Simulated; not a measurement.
# H2Nd4Ni4, PBE: a self-consistent calculation at fixed positions

Program: an electronic-structure code (development build), plane waves with its own PAW datasets. The cell is a known structure type with other elements put in, at an estimated volume. It was generated, and needn't be a real material.

## Input

Lengths are in Å, energies in eV and positions fractional. Keys for the starting density, mixing and convergence are left out.

```yaml
crystal:
  lattice:
    - [7.11990235, 0.0, 0.0]
    - [0.0, 7.11990235, 0.0]
    - [0.0, 0.0, 3.5873545]
  atoms:
    - { symbol: H, position: [0.0, 0.0, 0.0] }
    - { symbol: H, position: [0.5, 0.5, 0.0] }
    - { symbol: Nd, position: [0.17621, 0.67621, 0.5], spin: 3.0 }
    - { symbol: Nd, position: [0.32379, 0.17621, 0.5], spin: 3.0 }
    - { symbol: Nd, position: [0.82379, 0.32379, 0.5], spin: 3.0 }
    - { symbol: Nd, position: [0.67621, 0.82379, 0.5], spin: 3.0 }
    - { symbol: Ni, position: [0.3815, 0.8815, 0.0], spin: 2.0 }
    - { symbol: Ni, position: [0.1185, 0.3815, 0.0], spin: 2.0 }
    - { symbol: Ni, position: [0.6185, 0.1185, 0.0], spin: 2.0 }
    - { symbol: Ni, position: [0.8815, 0.6185, 0.0], spin: 2.0 }
kpoints:
  mp_grid: { grid: [3, 3, 5], shift: [0.5, 0.5, 0.5] }
magnetization:
  spin_polarized: true
scf:
  occupations: { method: gaussian, width: 0.0554 }
hamiltonian:
  pseudopotentials: { kind: paw }
  xc: pbe
basis:
  ecutwfc: 420
```

## Result

- Free energy: -52713.7108 eV per cell, -5271.3711 eV per atom (its zero depends on the PAW datasets)
- Energy extrapolated to zero smearing: -52713.7008 eV per cell
- Valence electrons: 130
- k-points at the start of the run: 23 (the crystal's symmetry wasn't imposed)
- Spin: collinear
- Total spin moment of the cell: about 13.2 μB

Electrons near each atom are the smooth valence density's integral over a sphere (radii in Å: H 0.66, Nd 1.40, Ni 1.38). The spheres may overlap, only waves up to 11 Å⁻¹ are summed, and the values aren't ionic charges. The spin moments are the program's own, from other spheres that don't overlap.

| Atom | Electrons | Spin moment, μB |
|---|---|---|
| H 1 | 0.51 | -0.02 |
| H 2 | 0.51 | -0.02 |
| Nd 3 | 11.71 | 3.15 |
| Nd 4 | 11.71 | 3.15 |
| Nd 5 | 11.71 | 3.15 |
| Nd 6 | 11.71 | 3.15 |
| Ni 7 | 17.79 | -0.16 |
| Ni 8 | 17.79 | -0.15 |
| Ni 9 | 17.79 | -0.15 |
| Ni 10 | 17.79 | -0.16 |

Long-wave Fourier components of the smooth valence density, as its integral over the cell times exp(-iG·r), in electrons:

| h k l | d, Å | Re | Im |
|---|---|---|---|
| 1 1 0 | 5.035 | -41.7 | 0.01 |
| 1 -1 0 | 5.035 | -41.7 | 0.01 |
| 0 0 1 | 3.587 | 28.7 | 0.00 |
| 0 2 0 | 3.560 | -12.8 | 0.00 |
| 2 0 0 | 3.560 | -12.8 | -0.01 |
| 1 2 0 | 3.184 | 17.7 | 0.00 |
| 1 -2 0 | 3.184 | -17.7 | 0.00 |
| 2 1 0 | 3.184 | -17.7 | 0.02 |
| 2 -1 0 | 3.184 | 17.7 | -0.02 |
| 1 1 1 | 2.921 | -22.5 | -0.01 |
| 1 1 -1 | 2.921 | -22.5 | -0.01 |
| 1 -1 1 | 2.921 | -22.5 | -0.01 |
| 1 -1 -1 | 2.921 | -22.5 | -0.01 |
| 0 2 1 | 2.527 | 17.6 | 0.00 |

This state isn't known to be the ground state. An open f shell has many self-consistent states, and a run often ends in a higher one.
